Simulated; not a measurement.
# Tb2Ge4Co4, PBE: a self-consistent calculation at fixed positions

Program: an electronic-structure code (development build), plane waves with its own PAW datasets. The cell matches entry 1006160 of the Crystallography Open Database, at 1.020 times its volume per atom.

## Input

Lengths are in Å, energies in eV and positions fractional. Keys for the starting density, mixing and convergence are left out.

```yaml
crystal:
  lattice:
    - [0.0, 4.00549734, 0.0]
    - [2.00274867, -2.00274867, 5.08312611]
    - [-4.00549734, 0.0, 10.16625223]
  atoms:
    - { symbol: Tb, position: [0.0, 0.0, 0.0], spin: 6.0 }
    - { symbol: Tb, position: [0.5, 0.0, 0.5], spin: -6.0 }
    - { symbol: Ge, position: [0.18625, 0.3725, 0.18625] }
    - { symbol: Ge, position: [0.68625, 0.3725, 0.68625] }
    - { symbol: Ge, position: [0.31375, 0.6275, 0.31375] }
    - { symbol: Ge, position: [0.81375, 0.6275, 0.81375] }
    - { symbol: Co, position: [0.125, 0.25, 0.625], spin: 3.0 }
    - { symbol: Co, position: [0.625, 0.25, 0.125], spin: -3.0 }
    - { symbol: Co, position: [0.375, 0.75, 0.875], spin: 3.0 }
    - { symbol: Co, position: [0.875, 0.75, 0.375], spin: -3.0 }
kpoints:
  mp_grid: { grid: [5, 5, 3], shift: [0.0, 0.5, 0.5] }
magnetization:
  spin_polarized: true
scf:
  occupations: { method: fermi_dirac }
hamiltonian:
  pseudopotentials: { kind: paw }
  xc: pbe
basis:
  ecutwfc: 420
```

## Result

- Free energy: -57578.0804 eV per cell, -5757.8080 eV per atom (its zero depends on the PAW datasets)
- Energy extrapolated to zero smearing: -57577.8076 eV per cell
- Valence electrons: 162
- k-points at the start of the run: 24
- Spin: collinear
- Total spin moment of the cell: about 0.0 μB

Electrons near each atom are the smooth valence density's integral over a sphere (radii in Å: Tb 1.40, Ge 1.40, Co 1.39). The spheres may overlap, only waves up to 11 Å⁻¹ are summed, and the values aren't ionic charges. The spin moments are the program's own, from other spheres that don't overlap.

| Atom | Electrons | Spin moment, μB |
|---|---|---|
| Tb 1 | 16.74 | 5.86 |
| Tb 2 | 16.74 | -5.86 |
| Ge 3 | 13.36 | 0.00 |
| Ge 4 | 13.36 | 0.00 |
| Ge 5 | 13.36 | 0.00 |
| Ge 6 | 13.36 | 0.00 |
| Co 7 | 16.83 | -0.05 |
| Co 8 | 16.83 | 0.05 |
| Co 9 | 16.83 | 0.05 |
| Co 10 | 16.83 | -0.05 |

Long-wave Fourier components of the smooth valence density, as its integral over the cell times exp(-iG·r), in electrons:

| h k l | d, Å | Re | Im |
|---|---|---|---|
| 0 1 2 | 5.083 | -31.4 | 0.00 |
| 0 0 2 | 3.727 | -3.38 | 0.00 |
| 1 0 1 | 3.727 | -3.37 | 0.00 |
| 1 -1 -1 | 3.727 | -3.37 | 0.00 |
| 0 1 0 | 3.727 | -3.38 | 0.00 |
| 1 0 -1 | 2.832 | 10.3 | 0.00 |
| 1 -1 1 | 2.832 | 10.3 | 0.00 |
| 0 1 4 | 2.587 | 46.4 | 0.00 |
| 1 1 3 | 2.587 | 46.4 | 0.00 |
| 1 -2 -3 | 2.587 | 46.4 | 0.00 |
| 0 2 2 | 2.587 | 46.4 | 0.00 |
| 0 2 4 | 2.542 | 30.6 | 0.00 |
| 1 0 3 | 2.474 | 63.3 | 0.00 |
| 1 -1 -3 | 2.474 | 63.3 | 0.00 |

This state isn't known to be the ground state. An open f shell has many self-consistent states, and a run often ends in a higher one.
